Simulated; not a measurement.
# BaSi2O5Cu, PBE: a self-consistent calculation at fixed positions

Program: an electronic-structure code (development build), plane waves with its own PAW datasets. The cell is a known structure type with other elements put in, then strained and with its atoms displaced. It was generated, and needn't be a real material.

## Input

Lengths are in Å, energies in eV and positions fractional. Keys for the starting density, mixing and convergence are left out.

```yaml
crystal:
  lattice:
    - [3.441515, 4.861997, 0.014071]
    - [3.454641, -4.871285, -0.012431]
    - [0.45066, -0.012025, -4.20122]
  atoms:
    - { symbol: Ba, position: [0.006723, 0.002697, 0.999138] }
    - { symbol: Si, position: [0.475228, 0.875081, 0.594623] }
    - { symbol: Si, position: [0.122993, 0.511559, 0.394433] }
    - { symbol: O, position: [0.257673, 0.778198, 0.483991] }
    - { symbol: O, position: [0.536138, 0.093188, 0.749121] }
    - { symbol: O, position: [0.906866, 0.46463, 0.245005] }
    - { symbol: O, position: [0.657321, 0.754977, 0.531219] }
    - { symbol: O, position: [0.214727, 0.328376, 0.465679] }
    - { symbol: Cu, position: [0.581765, 0.421683, 0.515842] }
kpoints:
  mp_grid: { grid: [3, 3, 4], shift: [0.0, 0.5, 0.5] }
magnetization:
  spin_polarized: false
scf:
  occupations: { method: fermi_dirac }
  lower_state_search: "off"
hamiltonian:
  pseudopotentials: { kind: paw }
  xc: pbe
basis:
  ecutwfc: 420
```

## Result

- Free energy: -16682.7889 eV per cell, -1853.6432 eV per atom (its zero depends on the PAW datasets)
- Energy extrapolated to zero smearing: -16682.7765 eV per cell
- Valence electrons: 67
- k-points at the start of the run: 18
- Spin: not polarised

Electrons near each atom are the smooth valence density's integral over a sphere (radii in Å: Ba 1.40, Si 1.40, O 0.95, Cu 1.40). The spheres may overlap, only waves up to 11 Å⁻¹ are summed, and the values aren't ionic charges.

| Atom | Electrons |
|---|---|
| Ba 1 | 7.30 |
| Si 2 | 9.31 |
| Si 3 | 8.63 |
| O 4 | 6.21 |
| O 5 | 5.92 |
| O 6 | 5.94 |
| O 7 | 5.91 |
| O 8 | 5.99 |
| Cu 9 | 18.76 |

Long-wave Fourier components of the smooth valence density, as its integral over the cell times exp(-iG·r), in electrons:

| h k l | d, Å | Re | Im |
|---|---|---|---|
| 0 1 0 | 5.611 | -11.6 | -4.57 |
| 1 0 0 | 5.600 | -12.0 | 4.14 |
| 1 -1 0 | 4.867 | 4.69 | -9.48 |
| 0 0 1 | 4.201 | -29.1 | 0.95 |
| 0 1 1 | 3.519 | 19.8 | 10.5 |
| 1 0 1 | 3.505 | 18.2 | -13.7 |
| 1 1 0 | 3.429 | 6.98 | -3.03 |
| 1 0 -1 | 3.233 | 20.9 | 10.5 |
| 0 1 -1 | 3.226 | 17.8 | -7.88 |
| 1 -1 -1 | 3.189 | -6.96 | 4.90 |
| 1 -1 1 | 3.172 | -4.21 | 7.45 |
| 1 -2 0 | 2.935 | 1.74 | 14.0 |
| 2 -1 0 | 2.930 | 4.17 | 15.1 |
| 1 1 1 | 2.807 | -11.7 | 3.46 |

This state isn't known to be the ground state.
